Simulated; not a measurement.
# Na4I4, a composed functional: a self-consistent calculation at fixed positions

Program: an electronic-structure code (development build), plane waves with its own PAW datasets. The cell is a known structure type with other elements put in, at an estimated volume, with no exact symmetry. It was generated, and needn't be a real material.

## Input

Lengths are in Å, energies in eV and positions fractional. Keys for the starting density, mixing and convergence are left out.

```yaml
crystal:
  lattice:
    - [4.46811962, 0.00393651, 0.00042551]
    - [0.00671034, 7.62084818, 7.691e-05]
    - [-0.00160617, -2.61229322, 7.2823684]
  atoms:
    - { symbol: Na, position: [0.037208, 0.765599, 0.250235] }
    - { symbol: Na, position: [0.526676, 0.78097, 0.754327] }
    - { symbol: Na, position: [0.013676, 0.235377, 0.748413] }
    - { symbol: Na, position: [0.525567, 0.24572, 0.255518] }
    - { symbol: I, position: [0.535847, 0.492295, 0.989053] }
    - { symbol: I, position: [0.028468, 0.493765, 0.490132] }
    - { symbol: I, position: [0.01705, 0.999908, 0.02123] }
    - { symbol: I, position: [0.535336, 0.011806, 0.513421] }
kpoints:
  mp_grid: { grid: [4, 3, 3], shift: [0.0, 0.0, 0.0] }
magnetization:
  spin_polarized: false
scf:
  occupations: { method: fermi_dirac }
  lower_state_search: "off"
hamiltonian:
  pseudopotentials: { kind: paw }
  xc: { exchange: pbe, correlation: pbe }
basis:
  ecutwfc: 420
```

## Result

- Free energy: -36007.1618 eV per cell, -4500.8952 eV per atom (its zero depends on the PAW datasets)
- Energy extrapolated to zero smearing: -36007.1618 eV per cell
- Valence electrons: 104
- k-points at the start of the run: 19
- Spin: not polarised

Electrons near each atom are the smooth valence density's integral over a sphere (radii in Å: Na 1.40, I 1.40). The spheres may overlap, only waves up to 11 Å⁻¹ are summed, and the values aren't ionic charges.

| Atom | Electrons |
|---|---|
| Na 1 | 8.24 |
| Na 2 | 8.23 |
| Na 3 | 8.25 |
| Na 4 | 8.25 |
| I 5 | 15.16 |
| I 6 | 15.16 |
| I 7 | 15.19 |
| I 8 | 15.19 |

Long-wave Fourier components of the smooth valence density, as its integral over the cell times exp(-iG·r), in electrons:

| h k l | d, Å | Re | Im |
|---|---|---|---|
| 0 0 1 | 7.282 | -0.24 | -0.65 |
| 0 1 0 | 7.173 | 3.28 | -2.65 |
| 0 1 -1 | 6.279 | -0.20 | 1.08 |
| 1 0 0 | 4.468 | 0.34 | 2.18 |
| 0 1 1 | 4.419 | 0.18 | 1.86 |
| 1 0 1 | 3.809 | -1.81 | -3.07 |
| 1 0 -1 | 3.808 | 1.84 | 4.89 |
| 0 1 -2 | 3.807 | -3.30 | 6.54 |
| 1 1 0 | 3.796 | 1.19 | 1.82 |
| 1 -1 0 | 3.790 | -1.34 | -0.10 |
| 0 2 -1 | 3.760 | 0.46 | 2.12 |
| 1 1 -1 | 3.643 | 18.7 | -2.00 |
| 0 0 2 | 3.641 | 17.9 | -1.26 |
| 1 -1 1 | 3.638 | 18.0 | -6.04 |

This state isn't known to be the ground state.
